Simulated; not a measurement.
# HoSe, a composed functional: a self-consistent calculation at fixed positions

Program: an electronic-structure code (development build), plane waves with its own PAW datasets. The cell is a known structure type with other elements put in, at an estimated volume. It was generated, and needn't be a real material.

## Input

Lengths are in Å, energies in eV and positions fractional. Keys for the starting density, mixing and convergence are left out.

```yaml
crystal:
  lattice:
    - [0.0, 2.86555, 2.86555]
    - [2.86555, 0.0, 2.86555]
    - [2.86555, 2.86555, 0.0]
  atoms:
    - { symbol: Ho, position: [0.0, 0.0, 0.0] }
    - { symbol: Se, position: [0.5, 0.5, 0.5] }
kpoints:
  mp_grid: { grid: [5, 5, 5], shift: [0.0, 0.0, 0.0] }
magnetization:
  spin_polarized: false
scf:
  occupations: { method: fermi_dirac }
  lower_state_search: "off"
hamiltonian:
  pseudopotentials: { kind: paw }
  xc:
    exchange: { pbe: { weight: 1.0, kappa: 0.767, mu: 0.2577 } }
    correlation: pbe
basis:
  ecutwfc: 420
```

## Result

- Free energy: -16854.3673 eV per cell, -8427.1837 eV per atom (its zero depends on the PAW datasets)
- Energy extrapolated to zero smearing: -16854.0345 eV per cell
- Valence electrons: 37
- k-points at the start of the run: 10
- Spin: not polarised

Electrons near each atom are the smooth valence density's integral over a sphere (radii in Å: Ho 1.40, Se 1.40). The spheres may overlap, only waves up to 11 Å⁻¹ are summed, and the values aren't ionic charges.

| Atom | Electrons |
|---|---|
| Ho 1 | 18.99 |
| Se 2 | 15.25 |

Long-wave Fourier components of the smooth valence density, as its integral over the cell times exp(-iG·r), in electrons:

| h k l | d, Å | Re | Im |
|---|---|---|---|
| 0 1 0 | 3.309 | 2.87 | 0.00 |
| 1 0 0 | 3.309 | 2.87 | 0.00 |
| 1 1 1 | 3.309 | 2.87 | 0.00 |
| 0 0 1 | 3.309 | 2.87 | 0.00 |
| 0 1 1 | 2.866 | 23.8 | 0.00 |
| 1 0 1 | 2.866 | 23.8 | 0.00 |
| 1 1 0 | 2.866 | 23.8 | 0.00 |
| 0 1 -1 | 2.026 | 17.5 | 0.00 |
| 1 0 -1 | 2.026 | 17.5 | 0.00 |
| 1 1 2 | 2.026 | 17.5 | 0.00 |
| 1 2 1 | 2.026 | 17.5 | 0.00 |
| 1 -1 0 | 2.026 | 17.5 | 0.00 |
| 2 1 1 | 2.026 | 17.5 | 0.00 |
| 0 2 1 | 1.728 | 1.15 | 0.00 |

This state isn't known to be the ground state.
